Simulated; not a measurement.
# Lu7Te2Pd2, a composed functional: a self-consistent calculation at fixed positions

Program: an electronic-structure code (development build), plane waves with its own PAW datasets. The cell matches entry 4344166 of the Crystallography Open Database, at 0.985 times its volume per atom.

## Input

Lengths are in Å, energies in eV and positions fractional. Keys for the starting density, mixing and convergence are left out.

```yaml
crystal:
  lattice:
    - [-1.93222894, 7.55659164, 4.7002597]
    - [1.93222894, -7.55659164, 4.7002597]
    - [1.93222894, 7.55659164, -4.7002597]
  atoms:
    - { symbol: Lu, position: [0.0008, 0.0008, 0.0] }
    - { symbol: Te, position: [0.2673, 0.7673, 0.5] }
    - { symbol: Lu, position: [0.9094, 0.2657, 0.6437] }
    - { symbol: Lu, position: [0.622, 0.2657, 0.3563] }
    - { symbol: Pd, position: [0.696, 0.9325, 0.7635] }
    - { symbol: Pd, position: [0.169, 0.9325, 0.2365] }
    - { symbol: Lu, position: [0.3102, 0.6267, 0.6835] }
    - { symbol: Lu, position: [0.9432, 0.6267, 0.3165] }
    - { symbol: Lu, position: [0.2868, 0.4172, 0.8696] }
    - { symbol: Lu, position: [0.5476, 0.4172, 0.1304] }
    - { symbol: Te, position: [0.6611, 0.6611, 0.0] }
kpoints:
  mp_grid: { grid: [3, 5, 5], shift: [0.5, 0.5, 0.5] }
magnetization:
  spin_polarized: false
scf:
  occupations: { method: fermi_dirac }
  lower_state_search: "off"
hamiltonian:
  pseudopotentials: { kind: paw }
  xc:
    exchange: { pbe: { weight: 1.0, kappa: 0.697, mu: 0.2741 } }
    correlation: lyp
basis:
  ecutwfc: 420
```

## Result

- Free energy: -131582.3607 eV per cell, -11962.0328 eV per atom (its zero depends on the PAW datasets)
- Energy extrapolated to zero smearing: -131582.2154 eV per cell
- Valence electrons: 243
- k-points at the start of the run: 38
- Spin: not polarised

Electrons near each atom are the smooth valence density's integral over a sphere (radii in Å: Lu 1.40, Te 1.40, Pd 1.40). The spheres may overlap, only waves up to 11 Å⁻¹ are summed, and the values aren't ionic charges.

| Atom | Electrons |
|---|---|
| Lu 1 | 22.81 |
| Te 2 | 14.37 |
| Lu 3 | 22.89 |
| Lu 4 | 22.89 |
| Pd 5 | 17.48 |
| Pd 6 | 17.48 |
| Lu 7 | 22.94 |
| Lu 8 | 22.94 |
| Lu 9 | 22.94 |
| Lu 10 | 22.94 |
| Te 11 | 14.38 |

Long-wave Fourier components of the smooth valence density, as its integral over the cell times exp(-iG·r), in electrons:

| h k l | d, Å | Re | Im |
|---|---|---|---|
| 0 1 -1 | 7.982 | 5.11 | -1.68 |
| 1 0 0 | 7.982 | 5.11 | -1.68 |
| 1 -1 1 | 7.557 | -26.0 | 0.00 |
| 1 1 -1 | 4.700 | 2.23 | 16.2 |
| 1 -2 2 | 4.440 | 2.60 | -1.77 |
| 2 -1 1 | 4.440 | 2.60 | 1.77 |
| 0 2 -2 | 3.991 | -6.64 | -6.43 |
| 2 0 0 | 3.991 | -6.64 | -6.43 |
| 2 -2 2 | 3.778 | -9.11 | 0.00 |
| 0 0 1 | 3.744 | 8.30 | 0.00 |
| 1 -1 0 | 3.744 | 8.30 | 0.00 |
| 0 1 0 | 3.574 | -24.4 | 1.39 |
| 1 0 -1 | 3.574 | -24.4 | 1.39 |
| 0 1 -2 | 3.231 | 11.0 | 0.71 |

This state isn't known to be the ground state.
